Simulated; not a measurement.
# Pd, PBE: a self-consistent calculation at fixed positions

Program: an electronic-structure code (development build), plane waves with its own PAW datasets. The cell is a known structure type with other elements put in, then strained and with its atoms displaced. It was generated, and needn't be a real material.

## Input

Lengths are in Å, energies in eV and positions fractional. Keys for the starting density, mixing and convergence are left out.

```yaml
crystal:
  lattice:
    - [0.008025, 1.887345, 1.956686]
    - [1.838524, 0.021951, 1.94276]
    - [1.874888, 1.909783, -0.014412]
  atoms:
    - { symbol: Pd, position: [0.914248, 0.020657, 0.944348] }
kpoints:
  mp_grid: { grid: [8, 8, 8], shift: [0.5, 0.0, 0.0] }
magnetization:
  spin_polarized: false
scf:
  occupations: { method: fermi_dirac }
  lower_state_search: "off"
hamiltonian:
  pseudopotentials: { kind: paw }
  xc: pbe
basis:
  ecutwfc: 420
```

## Result

- Free energy: -6972.7514 eV per cell, -6972.7514 eV per atom (its zero depends on the PAW datasets)
- Energy extrapolated to zero smearing: -6972.7224 eV per cell
- Valence electrons: 18
- k-points at the start of the run: 256
- Spin: not polarised

Electrons near each atom are the smooth valence density's integral over a sphere (radii in Å: Pd 1.40). The spheres may overlap, only waves up to 11 Å⁻¹ are summed, and the values aren't ionic charges.

| Atom | Electrons |
|---|---|
| Pd 1 | 17.54 |

Long-wave Fourier components of the smooth valence density, as its integral over the cell times exp(-iG·r), in electrons:

| h k l | d, Å | Re | Im |
|---|---|---|---|
| 0 0 1 | 2.220 | 8.02 | 2.92 |
| 1 1 1 | 2.198 | 6.12 | 5.80 |
| 1 0 0 | 2.184 | 7.17 | 4.28 |
| 0 1 0 | 2.163 | 8.19 | -1.07 |
| 1 1 0 | 1.957 | 6.56 | 2.84 |
| 1 0 1 | 1.887 | 4.26 | 5.24 |
| 0 1 1 | 1.852 | 6.38 | 1.43 |
| 2 1 1 | 1.358 | 0.87 | 3.09 |
| 0 1 -1 | 1.358 | 2.85 | -1.48 |
| 1 0 -1 | 1.355 | 3.12 | 0.60 |
| 1 1 2 | 1.338 | 1.36 | 2.73 |
| 1 2 1 | 1.335 | 2.46 | 1.79 |
| 1 -1 0 | 1.306 | 2.22 | 1.75 |
| 1 1 -1 | 1.178 | 1.88 | 0.11 |

This state isn't known to be the ground state.
